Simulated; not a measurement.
# HoSi2W2, PBE: a self-consistent calculation at fixed positions

Program: an electronic-structure code (development build), plane waves with its own PAW datasets. The cell is a known structure type with other elements put in, then strained and with its atoms displaced. It was generated, and needn't be a real material.

## Input

Lengths are in Å, energies in eV and positions fractional. Keys for the starting density, mixing and convergence are left out.

```yaml
crystal:
  lattice:
    - [-0.032128, 4.113201, -0.012405]
    - [4.108539, -0.032128, -0.02216]
    - [2.067752, 2.057076, -5.494203]
  atoms:
    - { symbol: Ho, position: [0.004697, 0.998578, 0.996026] }
    - { symbol: Si, position: [0.37312, 0.37253, 0.255464] }
    - { symbol: Si, position: [0.616905, 0.62782, 0.748267] }
    - { symbol: W, position: [0.74571, 0.241468, 0.506843] }
    - { symbol: W, position: [0.253036, 0.754842, 0.506146] }
kpoints:
  mp_grid: { grid: [5, 5, 4], shift: [0.0, 0.5, 0.5] }
magnetization:
  spin_polarized: false
scf:
  occupations: { method: fermi_dirac }
  lower_state_search: "off"
hamiltonian:
  pseudopotentials: { kind: paw }
  xc: pbe
basis:
  ecutwfc: 420
```

## Result

- Free energy: -33359.2777 eV per cell, -6671.8555 eV per atom (its zero depends on the PAW datasets)
- Energy extrapolated to zero smearing: -33358.8947 eV per cell
- Valence electrons: 57
- k-points at the start of the run: 50
- Spin: not polarised

Electrons near each atom are the smooth valence density's integral over a sphere (radii in Å: Ho 1.40, Si 1.40, W 1.40). The spheres may overlap, only waves up to 11 Å⁻¹ are summed, and the values aren't ionic charges.

| Atom | Electrons |
|---|---|
| Ho 1 | 18.89 |
| Si 2 | 3.87 |
| Si 3 | 3.97 |
| W 4 | 12.65 |
| W 5 | 12.65 |

Long-wave Fourier components of the smooth valence density, as its integral over the cell times exp(-iG·r), in electrons:

| h k l | d, Å | Re | Im |
|---|---|---|---|
| 0 0 1 | 5.477 | -4.95 | 1.39 |
| 0 1 1 | 3.860 | 12.3 | 0.59 |
| 1 0 1 | 3.858 | 13.5 | -0.14 |
| 1 0 0 | 3.842 | 12.5 | -0.55 |
| 0 1 0 | 3.833 | 13.9 | 0.16 |
| 1 -1 0 | 2.929 | 1.14 | -0.33 |
| 1 1 1 | 2.884 | 1.20 | 0.46 |
| 0 1 2 | 2.744 | 14.5 | 0.69 |
| 1 0 2 | 2.739 | 13.8 | 0.30 |
| 0 0 2 | 2.738 | 24.0 | -0.39 |
| 1 0 -1 | 2.722 | 14.2 | -0.61 |
| 0 1 -1 | 2.714 | 13.3 | -0.23 |
| 1 -1 -1 | 2.587 | 24.2 | -0.37 |
| 1 -1 1 | 2.580 | 24.0 | -0.76 |

This state isn't known to be the ground state.
